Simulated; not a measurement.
# SnRb2I6, a composed functional: a self-consistent calculation at fixed positions

Program: an electronic-structure code (development build), plane waves with its own PAW datasets. The cell is a slab in vacuum. It was generated, and needn't be a real material.

## Input

Lengths are in Å, energies in eV and positions fractional. Keys for the starting density, mixing and convergence are left out.

```yaml
crystal:
  lattice:
    - [8.138826, 0.0, 0.0]
    - [-0.069202, 11.587826, 0.0]
    - [0.0, 0.0, 19.28825055]
  atoms:
    - { symbol: Sn, position: [0.115007, 0.115444, 0.45030641] }
    - { symbol: Rb, position: [0.635216, 0.389146, 0.4482664] }
    - { symbol: Rb, position: [0.620301, 0.86984, 0.44986765] }
    - { symbol: I, position: [0.102258, 0.367113, 0.44068279] }
    - { symbol: I, position: [0.353621, 0.119371, 0.55115638] }
    - { symbol: I, position: [0.143053, 0.87708, 0.45201312] }
    - { symbol: I, position: [0.355666, 0.619013, 0.55270772] }
    - { symbol: I, position: [0.87822, 0.613726, 0.55931721] }
    - { symbol: I, position: [0.867863, 0.136898, 0.55605433] }
kpoints:
  mp_grid: { grid: [3, 2, 1], shift: [0.0, 0.5, 0.0] }
magnetization:
  spin_polarized: false
scf:
  occupations: { method: cold, width: 0.0301 }
  lower_state_search: "off"
hamiltonian:
  pseudopotentials: { kind: paw }
  xc: { exchange: r2scan, correlation: pbe }
efield:
  axis: 3
  dipole_correction: true
  amplitude: 0.132
basis:
  ecutwfc: 500
```

## Result

- Free energy: -57764.6075 eV per cell, -6418.2897 eV per atom (its zero depends on the PAW datasets)
- Energy extrapolated to zero smearing: -57764.6079 eV per cell
- Valence electrons: 134
- k-points at the start of the run: 3
- Spin: not polarised

Electrons near each atom are the smooth valence density's integral over a sphere (radii in Å: Sn 1.40, Rb 1.40, I 1.40). The spheres may overlap, only waves up to 11 Å⁻¹ are summed, and the values aren't ionic charges.

| Atom | Electrons |
|---|---|
| Sn 1 | 12.09 |
| Rb 2 | 7.44 |
| Rb 3 | 7.44 |
| I 4 | 15.06 |
| I 5 | 15.11 |
| I 6 | 15.09 |
| I 7 | 14.97 |
| I 8 | 14.97 |
| I 9 | 15.08 |

Long-wave Fourier components of the smooth valence density, as its integral over the cell times exp(-iG·r), in electrons:

| h k l | d, Å | Re | Im |
|---|---|---|---|
| 0 0 1 | 19.288 | -124 | 2.10 |
| 0 1 0 | 11.588 | 8.07 | -10.4 |
| 0 1 1 | 9.933 | -11.3 | 6.39 |
| 0 1 -1 | 9.933 | -4.72 | 12.7 |
| 0 0 2 | 9.644 | 98.3 | -3.76 |
| 1 0 0 | 8.139 | 24.2 | -21.7 |
| 1 0 1 | 7.498 | -28.5 | 14.9 |
| 1 0 -1 | 7.498 | -15.9 | 26.0 |
| 0 1 2 | 7.413 | 13.4 | -1.42 |
| 0 1 -2 | 7.413 | 2.09 | -13.1 |
| 1 -1 0 | 6.679 | 6.43 | 0.06 |
| 1 1 0 | 6.641 | 1.60 | -19.8 |
| 0 0 3 | 6.429 | -62.1 | 4.62 |
| 1 -1 1 | 6.311 | -4.98 | -3.53 |

This state isn't known to be the ground state.
